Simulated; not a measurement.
# Cl4F12, a composed functional: a self-consistent calculation at fixed positions

Program: an electronic-structure code (development build), plane waves with its own PAW datasets. The cell is strained, with displaced atoms. It was generated, and needn't be a real material.

## Input

Lengths are in Å, energies in eV and positions fractional. Keys for the starting density, mixing and convergence are left out.

```yaml
crystal:
  lattice:
    - [9.157149, -0.075497, 0.306316]
    - [-0.052129, 6.091013, 0.178713]
    - [0.156978, 0.132641, 4.478863]
  atoms:
    - { symbol: Cl, position: [0.162885, 0.246476, 0.367386] }
    - { symbol: Cl, position: [0.348937, 0.744092, 0.887363] }
    - { symbol: Cl, position: [0.65393, 0.252133, 0.117159] }
    - { symbol: Cl, position: [0.843804, 0.741681, 0.629127] }
    - { symbol: F, position: [0.039809, 0.25113, 0.098178] }
    - { symbol: F, position: [0.456244, 0.756458, 0.599416] }
    - { symbol: F, position: [0.543251, 0.243746, 0.407372] }
    - { symbol: F, position: [0.958831, 0.752343, 0.903822] }
    - { symbol: F, position: [0.14866, 0.529813, 0.358885] }
    - { symbol: F, position: [0.345661, 0.470897, 0.866874] }
    - { symbol: F, position: [0.657842, 0.988023, 0.139148] }
    - { symbol: F, position: [0.845057, 0.032768, 0.649427] }
    - { symbol: F, position: [0.847201, 0.456962, 0.640354] }
    - { symbol: F, position: [0.659304, 0.528341, 0.120321] }
    - { symbol: F, position: [0.346236, 0.032613, 0.851944] }
    - { symbol: F, position: [0.14818, 0.97656, 0.351396] }
kpoints:
  mp_grid: { grid: [2, 3, 4], shift: [0.0, 0.5, 0.5] }
magnetization:
  spin_polarized: false
scf:
  occupations: { method: cold, width: 0.1159 }
  lower_state_search: "off"
hamiltonian:
  pseudopotentials: { kind: paw }
  xc: { exchange: { rpbe: 0.63, rpw86: 0.37 }, correlation: pbe }
basis:
  ecutwfc: 420
```

## Result

- Free energy: -14072.1651 eV per cell, -879.5103 eV per atom (its zero depends on the PAW datasets)
- Energy extrapolated to zero smearing: -14072.1651 eV per cell
- Valence electrons: 112
- k-points at the start of the run: 12
- Spin: not polarised

Electrons near each atom are the smooth valence density's integral over a sphere (radii in Å: Cl 1.28, F 0.96). The spheres may overlap, only waves up to 11 Å⁻¹ are summed, and the values aren't ionic charges.

| Atom | Electrons |
|---|---|
| Cl 1 | 6.97 |
| Cl 2 | 7.30 |
| Cl 3 | 7.58 |
| Cl 4 | 6.74 |
| F 5 | 6.63 |
| F 6 | 6.77 |
| F 7 | 6.75 |
| F 8 | 6.64 |
| F 9 | 6.68 |
| F 10 | 6.73 |
| F 11 | 6.79 |
| F 12 | 6.65 |
| F 13 | 6.66 |
| F 14 | 6.74 |
| F 15 | 6.68 |
| F 16 | 6.73 |

Long-wave Fourier components of the smooth valence density, as its integral over the cell times exp(-iG·r), in electrons:

| h k l | d, Å | Re | Im |
|---|---|---|---|
| 1 0 0 | 9.139 | 0.38 | 0.46 |
| 0 1 0 | 6.082 | 0.33 | -1.87 |
| 1 -1 0 | 5.111 | -1.25 | -0.19 |
| 1 1 0 | 5.018 | 0.36 | 0.15 |
| 2 0 0 | 4.570 | -3.53 | 0.33 |
| 0 0 1 | 4.465 | 1.87 | 0.57 |
| 1 0 1 | 4.126 | -6.68 | -0.48 |
| 1 0 -1 | 3.907 | -4.47 | 1.44 |
| 0 1 1 | 3.707 | -18.9 | 0.07 |
| 2 -1 0 | 3.689 | 19.1 | -1.29 |
| 2 1 0 | 3.619 | -17.8 | 0.65 |
| 0 1 -1 | 3.501 | 16.3 | 0.51 |
| 1 1 1 | 3.490 | 1.68 | 0.44 |
| 1 -1 -1 | 3.382 | 1.61 | -0.07 |

This state isn't known to be the ground state.
